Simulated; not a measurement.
# GeH4, PBE0: a self-consistent calculation at fixed positions

Program: an electronic-structure code (development build), plane waves with its own PAW datasets. The system is an isolated atom, molecule or cluster in a periodic box.

## Input

Lengths are in Å, energies in eV and positions fractional. Keys for the starting density, mixing and convergence are left out.

```yaml
crystal:
  lattice:
    - [11.768988, 0.0, 0.0]
    - [0.0, 11.759477, 0.0]
    - [0.0, 0.0, 11.302626]
  atoms:
    - { symbol: Ge, position: [0.497332835, 0.491042065, 0.508055372] }
    - { symbol: H, position: [0.60438381, 0.47819541, 0.568054807] }
    - { symbol: H, position: [0.489426961, 0.395936177, 0.411939869] }
    - { symbol: H, position: [0.509741326, 0.604063823, 0.442111628] }
    - { symbol: H, position: [0.39561619, 0.484131994, 0.588060131] }
kpoints:
  mp_grid: { grid: [1, 1, 1], shift: [0, 0, 0] }
magnetization:
  spin_polarized: false
scf:
  occupations: { method: gaussian, width: 0.0324 }
hamiltonian:
  pseudopotentials: { kind: paw }
  xc: pbe0
basis:
  ecutwfc: 420
```

## Result

- Free energy: -4358.8844 eV per cell, -871.7769 eV per atom (its zero depends on the PAW datasets)
- Valence electrons: 18
- k-points at the start of the run: 1
- Spin: not polarised

Electrons near each atom are the smooth valence density's integral over a sphere (radii in Å: Ge 1.40, H 0.66). The spheres may overlap, only waves up to 11 Å⁻¹ are summed, and the values aren't ionic charges.

| Atom | Electrons |
|---|---|
| Ge 1 | 13.67 |
| H 2 | 0.75 |
| H 3 | 0.68 |
| H 4 | 0.69 |
| H 5 | 0.70 |

Long-wave Fourier components of the smooth valence density, as its integral over the cell times exp(-iG·r), in electrons:

| h k l | d, Å | Re | Im |
|---|---|---|---|
| 1 0 0 | 11.769 | -17.0 | -0.23 |
| 0 1 0 | 11.759 | -17.0 | -1.00 |
| 0 0 1 | 11.303 | -17.0 | 0.71 |
| 1 1 0 | 8.319 | 16.1 | 1.14 |
| 1 -1 0 | 8.319 | 16.2 | -0.70 |
| 1 0 1 | 8.152 | 16.2 | -0.33 |
| 1 0 -1 | 8.152 | 16.1 | 0.68 |
| 0 1 1 | 8.149 | 16.1 | 0.02 |
| 0 1 -1 | 8.149 | 16.0 | 1.76 |
| 1 1 1 | 6.700 | -15.3 | -0.29 |
| 1 1 -1 | 6.700 | -15.2 | -1.70 |
| 1 -1 1 | 6.700 | -15.4 | 1.28 |
| 1 -1 -1 | 6.700 | -15.3 | 0.02 |
| 2 0 0 | 5.885 | 14.7 | 0.42 |

This state isn't known to be the ground state.
